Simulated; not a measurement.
# Ni2Si2Np, r2SCANh: a self-consistent calculation at fixed positions

Program: an electronic-structure code (development build), plane waves with its own PAW datasets. The cell matches entry 1538026 of the Crystallography Open Database, at 1.026 times its volume per atom.

## Input

Lengths are in Å, energies in eV and positions fractional. Keys for the starting density, mixing and convergence are left out.

```yaml
crystal:
  lattice:
    - [0.0, 3.969234, 0.0]
    - [3.969234, 0.0, 0.0]
    - [1.984617, 1.984617, -4.774176]
  atoms:
    - { symbol: Ni, position: [0.75, 0.25, 0.5] }
    - { symbol: Ni, position: [0.25, 0.75, 0.5] }
    - { symbol: Si, position: [0.375, 0.375, 0.25] }
    - { symbol: Si, position: [0.625, 0.625, 0.75] }
    - { symbol: Np, position: [0.0, 0.0, 0.0] }
kpoints:
  mp_grid: { grid: [3, 3, 2], shift: [0, 0, 0] }
magnetization:
  spin_polarized: false
scf:
  occupations: { method: cold, width: 0.0514 }
hamiltonian:
  pseudopotentials: { kind: paw }
  xc: r2scanh
basis:
  ecutwfc: 500
```

## Result

The hybrid ran on the mesh above. Its free energy and density were then corrected to a 5×5×4 mesh, by adding the change that an r2SCAN run showed between the two meshes.

- Free energy: -27537.1211 eV per cell, -5507.4242 eV per atom (its zero depends on the PAW datasets)
- Valence electrons: 59
- Spin: not polarised

Electrons near each atom are the smooth valence density's integral over a sphere (radii in Å: Ni 1.38, Si 1.40, Np 1.40). The spheres may overlap, only waves up to 11 Å⁻¹ are summed, and the values aren't ionic charges.

| Atom | Electrons |
|---|---|
| Ni 1 | 18.07 |
| Ni 2 | 18.07 |
| Si 3 | 3.79 |
| Si 4 | 3.79 |
| Np 5 | 12.01 |

Long-wave Fourier components of the smooth valence density, as the integral over the cell of the density times exp(-iG·r), in electrons:

| h k l | d, Å | Re | Im |
|---|---|---|---|
| 0 0 1 | 4.774 | -21.6 | 0.00 |
| 0 1 0 | 3.665 | 5.83 | 0.00 |
| 0 1 1 | 3.665 | 5.82 | 0.00 |
| 1 0 0 | 3.665 | 5.83 | 0.00 |
| 1 0 1 | 3.665 | 5.82 | 0.00 |
| 1 1 1 | 2.807 | -19.0 | 0.00 |
| 1 -1 0 | 2.807 | -19.0 | 0.00 |
| 0 1 2 | 2.483 | 5.36 | 0.00 |
| 0 1 -1 | 2.483 | 5.37 | 0.00 |
| 1 0 2 | 2.483 | 5.36 | 0.00 |
| 1 0 -1 | 2.483 | 5.37 | 0.00 |
| 1 1 0 | 2.420 | 28.6 | 0.00 |
| 1 1 2 | 2.420 | 28.6 | 0.00 |
| 1 -1 1 | 2.420 | 28.6 | 0.00 |

This state isn't known to be the ground state. Spin polarisation was switched off, and a magnetic state may lie much lower.
